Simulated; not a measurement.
# Fe2C2O6, PBE +U: a self-consistent calculation at fixed positions

Program: an electronic-structure code (development build), plane waves with its own PAW datasets. The cell matches entry 9014204 of the Crystallography Open Database, at 1.018 times its volume per atom.

## Input

Lengths are in Å, energies in eV and positions fractional. Keys for the starting density, mixing and convergence are left out.

```yaml
crystal:
  lattice:
    - [2.19227604, 1.26571495, 4.23230008]
    - [-2.19227604, 1.26571495, 4.23230008]
    - [0.0, -2.53141984, 4.23230008]
  atoms:
    - { symbol: Fe, position: [0.0, 0.0, 0.0] }
    - { symbol: Fe, position: [0.5, 0.5, 0.5] }
    - { symbol: C, position: [0.25, 0.25, 0.25] }
    - { symbol: C, position: [0.75, 0.75, 0.75] }
    - { symbol: O, position: [0.5401, 0.9599, 0.25] }
    - { symbol: O, position: [0.25, 0.5401, 0.9599] }
    - { symbol: O, position: [0.9599, 0.25, 0.5401] }
    - { symbol: O, position: [0.4599, 0.0401, 0.75] }
    - { symbol: O, position: [0.75, 0.4599, 0.0401] }
    - { symbol: O, position: [0.0401, 0.75, 0.4599] }
kpoints:
  mp_grid: { grid: [5, 5, 5], shift: [0.0, 0.0, 0.0] }
magnetization:
  spin_polarized: false
scf:
  occupations: { method: cold, width: 0.0424 }
hamiltonian:
  pseudopotentials: { kind: paw }
  xc: pbe
  hubbard:
    projectors: all-electron-ortho-atomic
    sites: [{ species: Fe, l: d, u_eff: 5.98 }]
basis:
  ecutwfc: 420
```

## Result

- Free energy: -12856.3762 eV per cell, -1285.6376 eV per atom (its zero depends on the PAW datasets)
- Energy extrapolated to zero smearing: -12856.3762 eV per cell
- Valence electrons: 76
- k-points at the start of the run: 19
- Spin: not polarised

Electrons near each atom are the smooth valence density's integral over a sphere (radii in Å: Fe 1.40, C 1.06, O 0.95). The spheres may overlap, only waves up to 11 Å⁻¹ are summed, and the values aren't ionic charges.

| Atom | Electrons |
|---|---|
| Fe 1 | 17.32 |
| Fe 2 | 17.32 |
| C 3 | 6.17 |
| C 4 | 6.17 |
| O 5 | 6.13 |
| O 6 | 6.13 |
| O 7 | 6.13 |
| O 8 | 6.13 |
| O 9 | 6.13 |
| O 10 | 6.13 |

Eigenvalues of the Hubbard occupation matrices (for one spin):

- Fe 1 3d: 0.18 0.18 0.98 0.98 0.98
- Fe 2 3d: 0.18 0.18 0.98 0.98 0.98

Long-wave Fourier components of the smooth valence density, as its integral over the cell times exp(-iG·r), in electrons:

| h k l | d, Å | Re | Im |
|---|---|---|---|
| 1 1 0 | 3.259 | 14.8 | 0.00 |
| 0 1 1 | 3.259 | 14.8 | 0.00 |
| 1 0 1 | 3.259 | 14.8 | 0.00 |
| 1 2 1 | 2.435 | 26.9 | 0.00 |
| 1 1 2 | 2.435 | 26.9 | 0.00 |
| 2 1 1 | 2.435 | 26.9 | 0.00 |
| 0 1 -1 | 2.192 | 11.6 | 0.00 |
| 1 0 -1 | 2.192 | 11.6 | 0.00 |
| 1 -1 0 | 2.192 | 11.6 | 0.00 |
| 2 2 2 | 2.116 | -4.34 | 0.00 |
| 1 2 0 | 1.947 | -14.2 | 0.00 |
| 0 1 2 | 1.947 | -14.2 | 0.00 |
| 1 0 2 | 1.947 | 14.2 | 0.00 |
| 0 2 1 | 1.947 | 14.2 | 0.00 |

This state isn't known to be the ground state.
